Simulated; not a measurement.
# HPt, r2SCAN: a self-consistent calculation at fixed positions

Program: an electronic-structure code (development build), plane waves with its own PAW datasets. The cell is a known structure type with other elements put in, then strained and with its atoms displaced. It was generated, and needn't be a real material.

## Input

Lengths are in Å, energies in eV and positions fractional. Keys for the starting density, mixing and convergence are left out.

```yaml
crystal:
  lattice:
    - [0.026288, 2.127569, 2.085649]
    - [2.084344, 0.034466, 2.077471]
    - [2.082167, 2.117214, 0.036643]
  atoms:
    - { symbol: H, position: [0.98662, 0.033448, 0.87728] }
    - { symbol: Pt, position: [0.460874, 0.47735, 0.458804] }
kpoints:
  mp_grid: { grid: [7, 7, 7], shift: [0.5, 0.0, 0.0] }
magnetization:
  spin_polarized: false
scf:
  occupations: { method: fermi_dirac }
  lower_state_search: "off"
hamiltonian:
  pseudopotentials: { kind: paw }
  xc: r2scan
basis:
  ecutwfc: 500
```

## Result

- Free energy: -12552.2099 eV per cell, -6276.1049 eV per atom (its zero depends on the PAW datasets)
- Energy extrapolated to zero smearing: -12552.2025 eV per cell
- Valence electrons: 19
- k-points at the start of the run: 172
- Spin: not polarised

Electrons near each atom are the smooth valence density's integral over a sphere (radii in Å: H 0.66, Pt 1.40). The spheres may overlap, only waves up to 11 Å⁻¹ are summed, and the values aren't ionic charges.

| Atom | Electrons |
|---|---|
| H 1 | 0.61 |
| Pt 2 | 17.08 |

Long-wave Fourier components of the smooth valence density, as its integral over the cell times exp(-iG·r), in electrons:

| h k l | d, Å | Re | Im |
|---|---|---|---|
| 1 1 1 | 2.438 | -6.52 | -4.94 |
| 1 0 0 | 2.397 | -7.76 | -2.04 |
| 0 1 0 | 2.386 | -7.87 | -1.31 |
| 0 0 1 | 2.382 | -7.79 | -1.80 |
| 1 0 1 | 2.105 | 6.38 | 3.68 |
| 0 1 1 | 2.070 | 6.58 | 2.86 |
| 1 1 0 | 2.063 | 6.64 | 2.51 |
| 2 1 1 | 1.489 | 2.22 | 2.69 |
| 1 1 2 | 1.484 | 2.02 | 2.75 |
| 1 2 1 | 1.471 | 2.41 | 2.32 |
| 1 -1 0 | 1.468 | 3.31 | 0.38 |
| 0 1 -1 | 1.458 | 3.15 | -0.53 |
| 1 0 -1 | 1.451 | 3.18 | -0.17 |
| 2 1 2 | 1.278 | -0.77 | -1.63 |

This state isn't known to be the ground state.
